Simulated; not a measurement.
# O6NiSr2MoF, RPBE: a self-consistent calculation at fixed positions

Program: an electronic-structure code (development build), plane waves with its own PAW datasets. The cell is a crystal's, with a point defect. It was generated, and needn't be a real material.

## Input

Lengths are in Å, energies in eV and positions fractional. Keys for the starting density, mixing and convergence are left out.

```yaml
crystal:
  lattice:
    - [0.099497, 4.126015, 4.064161]
    - [4.213664, 0.062451, 4.101207]
    - [4.208332, 4.157729, 0.067783]
  atoms:
    - { symbol: O, position: [0.753778, 0.26175, 0.233219] }
    - { symbol: O, position: [0.243049, 0.748904, 0.269368] }
    - { symbol: O, position: [0.25143, 0.75086, 0.759545] }
    - { symbol: O, position: [0.751683, 0.250377, 0.736302] }
    - { symbol: O, position: [0.244182, 0.25978, 0.748431] }
    - { symbol: O, position: [0.748164, 0.756959, 0.243456] }
    - { symbol: Ni, position: [0.505267, 0.505297, 0.491084] }
    - { symbol: Sr, position: [0.254129, 0.219108, 0.278273] }
    - { symbol: Sr, position: [0.730611, 0.758172, 0.752192] }
    - { symbol: Mo, position: [0.012435, 0.008478, 0.002961] }
    - { symbol: F, position: [0.560009, 0.811568, 0.243092] }
kpoints:
  mp_grid: { grid: [4, 4, 4], shift: [0.0, 0.0, 0.5] }
magnetization:
  spin_polarized: false
scf:
  occupations: { method: fermi_dirac }
  lower_state_search: "off"
hamiltonian:
  pseudopotentials: { kind: paw }
  xc: rpbe
basis:
  ecutwfc: 420
```

## Result

- Free energy: -22121.7539 eV per cell, -2011.0685 eV per atom (its zero depends on the PAW datasets)
- Energy extrapolated to zero smearing: -22121.6428 eV per cell
- Valence electrons: 95
- k-points at the start of the run: 32
- Spin: not polarised

Electrons near each atom are the smooth valence density's integral over a sphere (radii in Å: O 0.95, Ni 1.38, Sr 1.40, Mo 1.40, F 0.96). The spheres may overlap, only waves up to 11 Å⁻¹ are summed, and the values aren't ionic charges.

| Atom | Electrons |
|---|---|
| O 1 | 5.65 |
| O 2 | 5.68 |
| O 3 | 5.62 |
| O 4 | 5.61 |
| O 5 | 5.65 |
| O 6 | 7.69 |
| Ni 7 | 18.70 |
| Sr 8 | 8.07 |
| Sr 9 | 7.98 |
| Mo 10 | 12.93 |
| F 11 | 8.42 |

Long-wave Fourier components of the smooth valence density, as its integral over the cell times exp(-iG·r), in electrons:

| h k l | d, Å | Re | Im |
|---|---|---|---|
| 1 1 1 | 4.829 | -9.92 | 2.49 |
| 0 1 0 | 4.734 | -1.81 | 5.53 |
| 0 0 1 | 4.724 | -6.18 | -6.77 |
| 1 0 0 | 4.677 | -11.4 | 1.67 |
| 0 1 1 | 4.159 | 28.3 | -2.31 |
| 1 0 1 | 4.110 | 24.7 | 6.07 |
| 1 1 0 | 4.048 | 19.1 | -8.04 |
| 1 1 2 | 2.957 | 24.1 | 3.15 |
| 1 2 1 | 2.938 | 16.2 | -2.34 |
| 2 1 1 | 2.894 | 22.8 | -6.71 |
| 1 -1 0 | 2.891 | 20.1 | 4.92 |
| 0 1 -1 | 2.874 | 15.7 | 2.05 |
| 1 0 -1 | 2.865 | 18.3 | -4.32 |
| 1 2 2 | 2.535 | -10.9 | 2.56 |

This state isn't known to be the ground state.
